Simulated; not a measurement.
# Ca4Sb4Cu4, PBE: a self-consistent calculation at fixed positions

Program: an electronic-structure code (development build), plane waves with its own PAW datasets. The cell is strained, with displaced atoms. It was generated, and needn't be a real material.

## Input

Lengths are in Å, energies in eV and positions fractional. Keys for the starting density, mixing and convergence are left out.

```yaml
crystal:
  lattice:
    - [6.715527, 3.890441, 0.025314]
    - [-2.209927, 3.840935, 0.009863]
    - [4.476866, 0.053759, 8.140378]
  atoms:
    - { symbol: Ca, position: [0.998901, 0.999129, 0.996884] }
    - { symbol: Ca, position: [0.490103, 0.498413, 0.003286] }
    - { symbol: Ca, position: [0.251625, 0.752805, 0.501791] }
    - { symbol: Ca, position: [0.751627, 0.245243, 0.494154] }
    - { symbol: Sb, position: [0.285734, 0.388347, 0.750246] }
    - { symbol: Sb, position: [0.796797, 0.887707, 0.749766] }
    - { symbol: Sb, position: [0.214688, 0.134723, 0.250866] }
    - { symbol: Sb, position: [0.709506, 0.622515, 0.250304] }
    - { symbol: Cu, position: [0.046097, 0.628855, 0.25138] }
    - { symbol: Cu, position: [0.541995, 0.12288, 0.24284] }
    - { symbol: Cu, position: [0.448536, 0.877371, 0.754132] }
    - { symbol: Cu, position: [0.951939, 0.375276, 0.750035] }
kpoints:
  mp_grid: { grid: [3, 4, 3], shift: [0.0, 0.0, 0.5] }
magnetization:
  spin_polarized: false
scf:
  occupations: { method: fermi_dirac }
  lower_state_search: "off"
hamiltonian:
  pseudopotentials: { kind: paw }
  xc: pbe
basis:
  ecutwfc: 420
```

## Result

- Free energy: -59714.0015 eV per cell, -4976.1668 eV per atom (its zero depends on the PAW datasets)
- Energy extrapolated to zero smearing: -59713.9677 eV per cell
- Valence electrons: 176
- k-points at the start of the run: 19
- Spin: not polarised

Electrons near each atom are the smooth valence density's integral over a sphere (radii in Å: Ca 1.40, Sb 1.40, Cu 1.40). The spheres may overlap, only waves up to 11 Å⁻¹ are summed, and the values aren't ionic charges.

| Atom | Electrons |
|---|---|
| Ca 1 | 8.45 |
| Ca 2 | 8.46 |
| Ca 3 | 8.45 |
| Ca 4 | 8.43 |
| Sb 5 | 13.34 |
| Sb 6 | 13.32 |
| Sb 7 | 13.35 |
| Sb 8 | 13.32 |
| Cu 9 | 18.56 |
| Cu 10 | 18.60 |
| Cu 11 | 18.55 |
| Cu 12 | 18.62 |

Long-wave Fourier components of the smooth valence density, as the integral over the cell of the density times exp(-iG·r), in electrons:

| h k l | d, Å | Re | Im |
|---|---|---|---|
| 0 0 1 | 8.133 | 1.05 | -0.22 |
| 1 0 1 | 7.022 | -0.92 | 1.56 |
| 1 0 0 | 6.987 | 0.49 | -1.64 |
| 1 0 2 | 4.458 | -0.30 | 2.14 |
| 1 0 -1 | 4.431 | -1.65 | -1.94 |
| 0 1 0 | 4.280 | 0.28 | -0.30 |
| 0 1 -1 | 4.271 | 0.92 | -0.97 |
| 0 0 2 | 4.066 | -81.3 | 0.18 |
| 2 0 1 | 3.880 | -28.4 | 0.02 |
| 1 1 0 | 3.853 | -24.3 | 1.50 |
| 1 -1 1 | 3.843 | -27.2 | -1.48 |
| 2 0 2 | 3.511 | -17.2 | -2.28 |
| 2 0 0 | 3.493 | 16.3 | 3.72 |
| 1 1 1 | 3.492 | 19.2 | 3.40 |

This state isn't known to be the ground state.
